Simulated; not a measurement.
# Nb4Cu4N4, a composed functional: a self-consistent calculation at fixed positions

Program: an electronic-structure code (development build), plane waves with its own PAW datasets. The cell is a known structure type with other elements put in, at an estimated volume. It was generated, and needn't be a real material.

## Input

Lengths are in Å, energies in eV and positions fractional. Keys for the starting density, mixing and convergence are left out.

```yaml
crystal:
  lattice:
    - [4.34192144, 0.0, 0.0]
    - [0.0, 4.34192144, 0.0]
    - [0.0, 0.0, 7.46125115]
  atoms:
    - { symbol: Nb, position: [0.0, 0.5, 0.675] }
    - { symbol: Nb, position: [0.5, 0.0, 0.675] }
    - { symbol: Nb, position: [0.0, 0.0, 0.325] }
    - { symbol: Nb, position: [0.5, 0.5, 0.325] }
    - { symbol: Cu, position: [0.0, 0.0, 0.915] }
    - { symbol: Cu, position: [0.5, 0.5, 0.915] }
    - { symbol: Cu, position: [0.0, 0.5, 0.095] }
    - { symbol: Cu, position: [0.5, 0.0, 0.095] }
    - { symbol: "N", position: [0.0, 0.0, 0.625] }
    - { symbol: "N", position: [0.5, 0.5, 0.625] }
    - { symbol: "N", position: [0.0, 0.5, 0.375] }
    - { symbol: "N", position: [0.5, 0.0, 0.375] }
kpoints:
  mp_grid: { grid: [4, 4, 3], shift: [0.0, 0.0, 0.0] }
magnetization:
  spin_polarized: false
scf:
  occupations: { method: fermi_dirac, width: 0.0103 }
  lower_state_search: "off"
hamiltonian:
  pseudopotentials: { kind: paw }
  xc: { exchange: pbe, correlation: pbe }
basis:
  ecutwfc: 420
```

## Result

- Free energy: -46251.3542 eV per cell, -3854.2795 eV per atom (its zero depends on the PAW datasets)
- Energy extrapolated to zero smearing: -46251.3514 eV per cell
- Valence electrons: 148
- k-points at the start of the run: 12
- Spin: not polarised

Electrons near each atom are the smooth valence density's integral over a sphere (radii in Å: Nb 1.40, Cu 1.40, N 1.02). The spheres may overlap, only waves up to 11 Å⁻¹ are summed, and the values aren't ionic charges.

| Atom | Electrons |
|---|---|
| Nb 1 | 11.50 |
| Nb 2 | 11.50 |
| Nb 3 | 11.53 |
| Nb 4 | 11.53 |
| Cu 5 | 18.76 |
| Cu 6 | 18.76 |
| Cu 7 | 18.84 |
| Cu 8 | 18.84 |
| N 9 | 5.00 |
| N 10 | 5.00 |
| N 11 | 5.01 |
| N 12 | 5.01 |

Long-wave Fourier components of the smooth valence density, as its integral over the cell times exp(-iG·r), in electrons:

| h k l | d, Å | Re | Im |
|---|---|---|---|
| 0 0 1 | 7.461 | 27.0 | -1.92 |
| 0 0 2 | 3.731 | 7.51 | -1.70 |
| 1 1 1 | 2.839 | 0.96 | 16.9 |
| 1 1 -1 | 2.839 | 0.96 | -16.9 |
| 1 -1 1 | 2.839 | 0.96 | 16.9 |
| 1 -1 -1 | 2.839 | 0.96 | -16.9 |
| 0 0 3 | 2.487 | 22.6 | 0.63 |
| 1 1 2 | 2.371 | 2.91 | 51.6 |
| 1 1 -2 | 2.371 | 2.91 | -51.6 |
| 1 -1 2 | 2.371 | 2.91 | 51.6 |
| 1 -1 -2 | 2.371 | 2.91 | -51.6 |
| 0 2 0 | 2.171 | 74.6 | 0.00 |
| 2 0 0 | 2.171 | 74.6 | 0.00 |
| 0 2 1 | 2.084 | 25.9 | -1.25 |

This state isn't known to be the ground state.
